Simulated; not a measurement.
# Cd2P2, PBE: a self-consistent calculation at fixed positions

Program: an electronic-structure code (development build), plane waves with its own PAW datasets. The cell is a known structure type with other elements put in, at an estimated volume. It was generated, and needn't be a real material.

## Input

Lengths are in Å, energies in eV and positions fractional. Keys for the starting density, mixing and convergence are left out.

```yaml
crystal:
  lattice:
    - [4.381176, 0.0, 0.0]
    - [0.0, 4.381176, 0.0]
    - [0.0, 0.0, 4.140239]
  atoms:
    - { symbol: Cd, position: [0.0, 0.5, 0.5] }
    - { symbol: Cd, position: [0.5, 0.0, 0.5] }
    - { symbol: P, position: [0.0, 0.0, 0.0] }
    - { symbol: P, position: [0.5, 0.5, 0.0] }
kpoints:
  mp_grid: { grid: [4, 4, 4], shift: [0.0, 0.0, 0.5] }
magnetization:
  spin_polarized: false
scf:
  occupations: { method: fermi_dirac }
  lower_state_search: "off"
hamiltonian:
  pseudopotentials: { kind: paw }
  xc: pbe
basis:
  ecutwfc: 420
```

## Result

- Free energy: -18018.5435 eV per cell, -4504.6359 eV per atom (its zero depends on the PAW datasets)
- Energy extrapolated to zero smearing: -18018.5040 eV per cell
- Valence electrons: 50
- k-points at the start of the run: 12
- Spin: not polarised

Electrons near each atom are the smooth valence density's integral over a sphere (radii in Å: Cd 1.40, P 1.39). The spheres may overlap, only waves up to 11 Å⁻¹ are summed, and the values aren't ionic charges.

| Atom | Electrons |
|---|---|
| Cd 1 | 18.65 |
| Cd 2 | 18.65 |
| P 3 | 4.12 |
| P 4 | 4.12 |

Long-wave Fourier components of the smooth valence density, as its integral over the cell times exp(-iG·r), in electrons:

| h k l | d, Å | Re | Im |
|---|---|---|---|
| 0 0 1 | 4.140 | -26.1 | 0.00 |
| 1 1 0 | 3.098 | -23.7 | 0.00 |
| 1 -1 0 | 3.098 | -23.7 | 0.00 |
| 1 1 1 | 2.480 | 25.1 | 0.00 |
| 1 1 -1 | 2.480 | 25.1 | 0.00 |
| 1 -1 1 | 2.480 | 25.1 | 0.00 |
| 1 -1 -1 | 2.480 | 25.1 | 0.00 |
| 0 2 0 | 2.191 | 21.7 | 0.00 |
| 2 0 0 | 2.191 | 21.7 | 0.00 |
| 0 0 2 | 2.070 | 19.9 | 0.00 |
| 0 2 1 | 1.936 | -17.4 | 0.00 |
| 0 2 -1 | 1.936 | -17.4 | 0.00 |
| 2 0 1 | 1.936 | -17.4 | 0.00 |
| 2 0 -1 | 1.936 | -17.4 | 0.00 |

This state isn't known to be the ground state.
